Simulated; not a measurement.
# PtN2O2, r2SCAN: a self-consistent calculation at fixed positions

Program: an electronic-structure code (development build), plane waves with its own PAW datasets. The cell is a known structure type with other elements put in, at an estimated volume. It was generated, and needn't be a real material.

## Input

Lengths are in Å, energies in eV and positions fractional. Keys for the starting density, mixing and convergence are left out.

```yaml
crystal:
  lattice:
    - [0.0, 3.038863, 0.0]
    - [3.038863, 0.0, 0.0]
    - [1.519432, 1.519432, -4.769164]
  atoms:
    - { symbol: Pt, position: [0.0, 0.0, 0.0] }
    - { symbol: "N", position: [0.353, 0.353, 0.294] }
    - { symbol: "N", position: [0.647, 0.647, 0.706] }
    - { symbol: O, position: [0.5, 0.0, 0.0] }
    - { symbol: O, position: [0.0, 0.5, 0.0] }
kpoints:
  mp_grid: { grid: [6, 6, 4], shift: [0.5, 0.5, 0.5] }
magnetization:
  spin_polarized: false
scf:
  occupations: { method: fermi_dirac }
  lower_state_search: "off"
hamiltonian:
  pseudopotentials: { kind: paw }
  xc: r2scan
basis:
  ecutwfc: 500
```

## Result

- Free energy: -14407.3088 eV per cell, -2881.4618 eV per atom (its zero depends on the PAW datasets)
- Energy extrapolated to zero smearing: -14407.2328 eV per cell
- Valence electrons: 40
- k-points at the start of the run: 42
- Spin: not polarised

Electrons near each atom are the smooth valence density's integral over a sphere (radii in Å: Pt 1.40, N 1.02, O 0.95). The spheres may overlap, only waves up to 11 Å⁻¹ are summed, and the values aren't ionic charges.

| Atom | Electrons |
|---|---|
| Pt 1 | 22.97 |
| N 2 | 4.38 |
| N 3 | 4.38 |
| O 4 | 7.03 |
| O 5 | 7.03 |

Long-wave Fourier components of the smooth valence density, as its integral over the cell times exp(-iG·r), in electrons:

| h k l | d, Å | Re | Im |
|---|---|---|---|
| 0 0 1 | 4.769 | 22.3 | 0.00 |
| 0 1 1 | 2.896 | 6.54 | 0.00 |
| 1 0 1 | 2.896 | 6.54 | 0.00 |
| 0 1 0 | 2.896 | 6.54 | 0.00 |
| 1 0 0 | 2.896 | 6.54 | 0.00 |
| 0 0 2 | 2.385 | 11.4 | 0.00 |
| 0 1 2 | 2.197 | 11.7 | 0.00 |
| 1 0 2 | 2.197 | 11.7 | 0.00 |
| 0 1 -1 | 2.197 | 11.7 | 0.00 |
| 1 0 -1 | 2.197 | 11.7 | 0.00 |
| 1 1 1 | 2.149 | 4.99 | 0.00 |
| 1 -1 0 | 2.149 | 4.99 | 0.00 |
| 1 1 0 | 1.959 | -0.75 | 0.00 |
| 1 1 2 | 1.959 | -0.75 | 0.00 |

This state isn't known to be the ground state.
